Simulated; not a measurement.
# W4Sb4, a composed functional: a self-consistent calculation at fixed positions

Program: an electronic-structure code (development build), plane waves with its own PAW datasets. The cell is a known structure type with other elements put in, at an estimated volume. It was generated, and needn't be a real material.

## Input

Lengths are in Å, energies in eV and positions fractional. Keys for the starting density, mixing and convergence are left out.

```yaml
crystal:
  lattice:
    - [6.73746407, 0.0, 0.0]
    - [0.0, 6.19361338, 0.0]
    - [0.0, 0.0, 3.50794461]
  atoms:
    - { symbol: W, position: [0.175, 0.0, 0.25] }
    - { symbol: W, position: [0.825, 0.0, 0.75] }
    - { symbol: W, position: [0.675, 0.5, 0.75] }
    - { symbol: W, position: [0.325, 0.5, 0.25] }
    - { symbol: Sb, position: [0.62, 0.2, 0.25] }
    - { symbol: Sb, position: [0.38, 0.8, 0.75] }
    - { symbol: Sb, position: [0.12, 0.3, 0.75] }
    - { symbol: Sb, position: [0.88, 0.7, 0.25] }
kpoints:
  mp_grid: { grid: [3, 3, 5], shift: [0.5, 0.5, 0.0] }
magnetization:
  spin_polarized: false
scf:
  occupations: { method: fermi_dirac }
  lower_state_search: "off"
hamiltonian:
  pseudopotentials: { kind: paw }
  xc: { exchange: r2scan, correlation: pbesol }
basis:
  ecutwfc: 500
```

## Result

- Free energy: -67664.9526 eV per cell, -8458.1191 eV per atom (its zero depends on the PAW datasets)
- Energy extrapolated to zero smearing: -67664.8669 eV per cell
- Valence electrons: 116
- k-points at the start of the run: 12
- Spin: not polarised

Electrons near each atom are the smooth valence density's integral over a sphere (radii in Å: W 1.40, Sb 1.40). The spheres may overlap, only waves up to 11 Å⁻¹ are summed, and the values aren't ionic charges.

| Atom | Electrons |
|---|---|
| W 1 | 12.78 |
| W 2 | 12.78 |
| W 3 | 12.78 |
| W 4 | 12.78 |
| Sb 5 | 13.69 |
| Sb 6 | 13.69 |
| Sb 7 | 13.69 |
| Sb 8 | 13.69 |

Long-wave Fourier components of the smooth valence density, as its integral over the cell times exp(-iG·r), in electrons:

| h k l | d, Å | Re | Im |
|---|---|---|---|
| 1 1 0 | 4.560 | 8.55 | 0.00 |
| 1 -1 0 | 4.560 | 8.55 | 0.00 |
| 2 0 0 | 3.369 | -17.1 | 0.00 |
| 1 0 1 | 3.111 | -2.39 | 0.00 |
| 1 0 -1 | 3.111 | 2.39 | 0.00 |
| 0 2 0 | 3.097 | 1.11 | 0.00 |
| 2 1 0 | 2.959 | -33.3 | 0.00 |
| 2 -1 0 | 2.959 | 33.3 | 0.00 |
| 1 2 0 | 2.814 | 13.6 | 0.00 |
| 1 -2 0 | 2.814 | -13.6 | 0.00 |
| 1 1 1 | 2.780 | 23.1 | 0.00 |
| 1 1 -1 | 2.780 | -23.1 | 0.00 |
| 1 -1 1 | 2.780 | -23.1 | 0.00 |
| 1 -1 -1 | 2.780 | 23.1 | 0.00 |

This state isn't known to be the ground state.
